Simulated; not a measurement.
# Mn3Rh6Sn3, PBE: a self-consistent calculation at fixed positions

Program: an electronic-structure code (development build), plane waves with its own PAW datasets. The cell is a slab in vacuum. It was generated, and needn't be a real material.

## Input

Lengths are in Å, energies in eV and positions fractional. Keys for the starting density, mixing and convergence are left out.

```yaml
crystal:
  lattice:
    - [4.528016, 0.0, 0.0]
    - [2.150642, -3.943112, 0.0]
    - [0.0, 0.0, 20.012742]
  atoms:
    - { symbol: Mn, position: [0.224384, 0.200958, 0.113574] }
    - { symbol: Mn, position: [0.569927, 0.546491, 0.287449] }
    - { symbol: Mn, position: [0.918168, 0.870975, 0.468531] }
    - { symbol: Rh, position: [0.540225, 0.545352, 0.158527] }
    - { symbol: Rh, position: [0.899066, 0.867682, 0.330725] }
    - { symbol: Rh, position: [0.219038, 0.19168, 0.508445] }
    - { symbol: Rh, position: [0.888578, 0.882152, 0.067355] }
    - { symbol: Rh, position: [0.226532, 0.196652, 0.243354] }
    - { symbol: Rh, position: [0.575435, 0.539145, 0.41637] }
    - { symbol: Sn, position: [0.564792, 0.531286, 0.022664] }
    - { symbol: Sn, position: [0.88131, 0.863712, 0.200335] }
    - { symbol: Sn, position: [0.223046, 0.205798, 0.376925] }
kpoints:
  mp_grid: { grid: [5, 5, 1], shift: [0.5, 0.5, 0.0] }
magnetization:
  spin_polarized: false
scf:
  occupations: { method: fermi_dirac }
  lower_state_search: "off"
hamiltonian:
  pseudopotentials: { kind: paw }
  xc: pbe
basis:
  ecutwfc: 420
```

## Result

- Free energy: -68181.4509 eV per cell, -5681.7876 eV per atom (its zero depends on the PAW datasets)
- Energy extrapolated to zero smearing: -68180.9021 eV per cell
- Valence electrons: 189
- k-points at the start of the run: 13
- Spin: not polarised

Electrons near each atom are the smooth valence density's integral over a sphere (radii in Å: Mn 1.40, Rh 1.40, Sn 1.40). The spheres may overlap, only waves up to 11 Å⁻¹ are summed, and the values aren't ionic charges.

| Atom | Electrons |
|---|---|
| Mn 1 | 14.28 |
| Mn 2 | 14.43 |
| Mn 3 | 14.15 |
| Rh 4 | 16.29 |
| Rh 5 | 16.28 |
| Rh 6 | 15.94 |
| Rh 7 | 16.18 |
| Rh 8 | 16.29 |
| Rh 9 | 16.16 |
| Sn 10 | 12.19 |
| Sn 11 | 12.49 |
| Sn 12 | 12.46 |

Long-wave Fourier components of the smooth valence density, as its integral over the cell times exp(-iG·r), in electrons:

| h k l | d, Å | Re | Im |
|---|---|---|---|
| 0 0 1 | 20.013 | -13.1 | -112 |
| 0 0 2 | 10.006 | 8.37 | -2.59 |
| 0 0 3 | 6.671 | -12.5 | -29.6 |
| 0 0 4 | 5.003 | 9.35 | -4.42 |
| 0 0 5 | 4.003 | -12.8 | -13.4 |
| 1 0 0 | 3.975 | 2.04 | -0.23 |
| 0 1 0 | 3.943 | 2.09 | 1.45 |
| 1 0 1 | 3.899 | -7.24 | 11.3 |
| 1 0 -1 | 3.899 | -11.5 | 7.79 |
| 1 1 0 | 3.878 | 1.55 | -4.11 |
| 0 1 1 | 3.869 | -4.64 | 8.63 |
| 0 1 -1 | 3.869 | -11.2 | 5.45 |
| 1 1 1 | 3.807 | 7.56 | 0.71 |
| 1 1 -1 | 3.807 | 12.3 | 4.72 |

This state isn't known to be the ground state.
